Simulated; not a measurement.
# Al2, LDA: a self-consistent calculation at fixed positions

Program: an electronic-structure code (development build), plane waves with its own PAW datasets. The cell is a crystal's, with a point defect. It was generated, and needn't be a real material.

## Input

Lengths are in Å, energies in eV and positions fractional. Keys for the starting density, mixing and convergence are left out.

```yaml
crystal:
  lattice:
    - [0.002077, 3.047702, 3.043315]
    - [3.044656, 0.000586, 3.044806]
    - [3.043168, 3.047705, 0.002074]
  atoms:
    - { symbol: Al, position: [0.244412, 0.274039, 0.236821] }
    - { symbol: Al, position: [0.761613, 0.749083, 0.733175] }
kpoints:
  mp_grid: { grid: [5, 5, 5], shift: [0.5, 0.0, 0.5] }
magnetization:
  spin_polarized: false
scf:
  occupations: { method: fermi_dirac, width: 0.0126 }
  lower_state_search: "off"
hamiltonian:
  pseudopotentials: { kind: paw }
  xc: lda
basis:
  ecutwfc: 420
```

## Result

- Free energy: -1024.1827 eV per cell, -512.0914 eV per atom (its zero depends on the PAW datasets)
- Energy extrapolated to zero smearing: -1024.1824 eV per cell
- Valence electrons: 6
- k-points at the start of the run: 63
- Spin: not polarised

Electrons near each atom are the smooth valence density's integral over a sphere (radii in Å: Al 1.40). The spheres may overlap, only waves up to 11 Å⁻¹ are summed, and the values aren't ionic charges.

| Atom | Electrons |
|---|---|
| Al 1 | 1.70 |
| Al 2 | 1.70 |

Long-wave Fourier components of the smooth valence density, as its integral over the cell times exp(-iG·r), in electrons:

| h k l | d, Å | Re | Im |
|---|---|---|---|
| 1 1 1 | 3.517 | 0.07 | 0.00 |
| 0 1 0 | 3.516 | -0.15 | 0.01 |
| 0 0 1 | 3.514 | -0.02 | 0.00 |
| 1 0 0 | 3.514 | 0.10 | 0.00 |
| 1 0 1 | 3.047 | -0.88 | -0.07 |
| 1 1 0 | 3.043 | -0.90 | 0.08 |
| 0 1 1 | 3.043 | -0.90 | -0.02 |
| 2 1 1 | 2.154 | -0.10 | 0.00 |
| 1 1 2 | 2.153 | -0.10 | -0.01 |
| 0 1 -1 | 2.153 | -0.09 | 0.02 |
| 1 -1 0 | 2.153 | -0.10 | -0.01 |
| 1 2 1 | 2.153 | -0.07 | 0.01 |
| 1 0 -1 | 2.150 | -0.07 | 0.01 |
| 1 2 2 | 1.836 | 0.03 | 0.00 |

This state isn't known to be the ground state.
